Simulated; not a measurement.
# Na4O8S2, PBE: a self-consistent calculation at fixed positions

Program: an electronic-structure code (development build), plane waves with its own PAW datasets. The cell is strained, with displaced atoms. It was generated, and needn't be a real material.

## Input

Lengths are in Å, energies in eV and positions fractional. Keys for the starting density, mixing and convergence are left out.

```yaml
crystal:
  lattice:
    - [2.857439, 4.567623, -0.065142]
    - [2.845799, -4.560318, -0.010228]
    - [0.093402, 0.04271, -7.103593]
  atoms:
    - { symbol: Na, position: [0.004804, 0.992994, 0.003332] }
    - { symbol: Na, position: [0.985311, 0.995972, 0.506421] }
    - { symbol: O, position: [0.249998, 0.744523, 0.924504] }
    - { symbol: O, position: [0.743123, 0.255965, 0.426363] }
    - { symbol: O, position: [0.75036, 0.254404, 0.078349] }
    - { symbol: O, position: [0.269465, 0.761917, 0.579145] }
    - { symbol: O, position: [0.658207, 0.768058, 0.746565] }
    - { symbol: O, position: [0.350374, 0.235895, 0.251473] }
    - { symbol: O, position: [0.776881, 0.664167, 0.245492] }
    - { symbol: O, position: [0.22615, 0.336372, 0.748475] }
    - { symbol: Na, position: [0.694244, 0.306895, 0.747872] }
    - { symbol: Na, position: [0.318971, 0.694408, 0.250038] }
    - { symbol: S, position: [0.349906, 0.644872, 0.75055] }
    - { symbol: S, position: [0.65209, 0.353042, 0.250894] }
kpoints:
  mp_grid: { grid: [4, 4, 3], shift: [0.5, 0.0, 0.5] }
magnetization:
  spin_polarized: false
scf:
  occupations: { method: fermi_dirac }
  lower_state_search: "off"
hamiltonian:
  pseudopotentials: { kind: paw }
  xc: pbe
basis:
  ecutwfc: 420
```

## Result

- Free energy: -12294.3966 eV per cell, -878.1712 eV per atom (its zero depends on the PAW datasets)
- Energy extrapolated to zero smearing: -12294.3966 eV per cell
- Valence electrons: 96
- k-points at the start of the run: 24
- Spin: not polarised

Electrons near each atom are the smooth valence density's integral over a sphere (radii in Å: Na 1.40, O 0.95, S 1.32). The spheres may overlap, only waves up to 11 Å⁻¹ are summed, and the values aren't ionic charges.

| Atom | Electrons |
|---|---|
| Na 1 | 8.32 |
| Na 2 | 8.31 |
| O 3 | 5.88 |
| O 4 | 5.89 |
| O 5 | 5.89 |
| O 6 | 5.88 |
| O 7 | 5.93 |
| O 8 | 5.97 |
| O 9 | 5.91 |
| O 10 | 5.92 |
| Na 11 | 8.25 |
| Na 12 | 8.25 |
| S 13 | 9.61 |
| S 14 | 9.79 |

Long-wave Fourier components of the smooth valence density, as its integral over the cell times exp(-iG·r), in electrons:

| h k l | d, Å | Re | Im |
|---|---|---|---|
| 0 0 1 | 7.101 | -0.21 | 0.24 |
| 1 0 0 | 4.841 | -0.41 | 0.96 |
| 0 1 0 | 4.831 | 0.67 | 0.53 |
| 1 -1 0 | 4.564 | -3.34 | 0.07 |
| 1 0 1 | 4.054 | 4.14 | -0.44 |
| 0 1 1 | 4.024 | -3.04 | 0.93 |
| 0 1 -1 | 3.965 | 2.00 | 0.06 |
| 1 0 -1 | 3.947 | -2.07 | -1.61 |
| 1 -1 1 | 3.860 | -9.84 | -0.99 |
| 1 -1 -1 | 3.818 | 9.79 | -0.81 |
| 0 0 2 | 3.551 | -14.0 | -1.81 |
| 1 0 2 | 2.903 | 24.5 | -0.26 |
| 0 1 2 | 2.883 | 23.9 | -0.71 |
| 1 1 0 | 2.851 | 31.5 | -0.14 |

This state isn't known to be the ground state.
